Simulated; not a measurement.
# Pd4In4Eu4, a composed functional: a self-consistent calculation at fixed positions

Program: an electronic-structure code (development build), plane waves with its own PAW datasets. The cell is disordered. It was generated, and needn't be a real material.

## Input

Lengths are in Å, energies in eV and positions fractional. Keys for the starting density, mixing and convergence are left out.

```yaml
crystal:
  lattice:
    - [6.619522, 0.998099, -0.236144]
    - [-0.075344, 6.707315, 0.249517]
    - [-0.317537, 0.16311, 7.373809]
  atoms:
    - { symbol: Pd, position: [0.994636, 0.81179, 0.049443] }
    - { symbol: Pd, position: [0.244008, 0.094823, 0.967393] }
    - { symbol: Pd, position: [0.931382, 0.886325, 0.67416] }
    - { symbol: Pd, position: [0.176101, 0.865842, 0.388686] }
    - { symbol: In, position: [0.832484, 0.225037, 0.895627] }
    - { symbol: In, position: [0.233015, 0.447489, 0.160583] }
    - { symbol: In, position: [0.618595, 0.23594, 0.235849] }
    - { symbol: In, position: [0.18633, 0.535093, 0.787421] }
    - { symbol: Eu, position: [0.603196, 0.594429, 0.64574] }
    - { symbol: Eu, position: [0.5709, 0.778567, 0.189612] }
    - { symbol: Eu, position: [0.999525, 0.298899, 0.480117] }
    - { symbol: Eu, position: [0.49101, 0.109205, 0.624852] }
kpoints:
  mp_grid: { grid: [3, 3, 3], shift: [0.0, 0.5, 0.0] }
magnetization:
  spin_polarized: false
scf:
  occupations: { method: fermi_dirac }
  lower_state_search: "off"
hamiltonian:
  pseudopotentials: { kind: paw }
  xc: { exchange: { rpw86: 0.11, pbe: 0.89 }, correlation: pbe }
basis:
  ecutwfc: 420
```

## Result

- Free energy: -85392.7875 eV per cell, -7116.0656 eV per atom (its zero depends on the PAW datasets)
- Energy extrapolated to zero smearing: -85391.0265 eV per cell
- Valence electrons: 192
- k-points at the start of the run: 14
- Spin: not polarised

Electrons near each atom are the smooth valence density's integral over a sphere (radii in Å: Pd 1.40, In 1.40, Eu 1.40). The spheres may overlap, only waves up to 11 Å⁻¹ are summed, and the values aren't ionic charges.

| Atom | Electrons |
|---|---|
| Pd 1 | 17.17 |
| Pd 2 | 17.15 |
| Pd 3 | 17.18 |
| Pd 4 | 17.09 |
| In 5 | 11.49 |
| In 6 | 11.54 |
| In 7 | 11.53 |
| In 8 | 11.50 |
| Eu 9 | 14.77 |
| Eu 10 | 14.68 |
| Eu 11 | 14.77 |
| Eu 12 | 14.76 |

Long-wave Fourier components of the smooth valence density, as its integral over the cell times exp(-iG·r), in electrons:

| h k l | d, Å | Re | Im |
|---|---|---|---|
| 0 0 1 | 7.343 | 1.72 | 6.08 |
| 0 1 0 | 6.633 | 21.4 | 4.41 |
| 1 0 0 | 6.613 | 17.2 | -13.4 |
| 1 0 -1 | 5.132 | 16.5 | -18.2 |
| 0 1 1 | 5.105 | 9.00 | 0.11 |
| 1 1 0 | 5.054 | 9.96 | 7.40 |
| 0 1 -1 | 4.758 | -3.12 | 0.40 |
| 1 0 1 | 4.722 | -2.95 | -0.33 |
| 1 -1 0 | 4.383 | 7.39 | -10.9 |
| 1 1 -1 | 4.183 | 0.79 | 14.4 |
| 1 1 1 | 4.144 | -11.5 | 10.3 |
| 1 -1 -1 | 3.945 | 6.33 | -13.1 |
| 0 0 2 | 3.672 | -0.65 | -24.2 |
| 1 -1 1 | 3.605 | 10.2 | 9.04 |

This state isn't known to be the ground state.
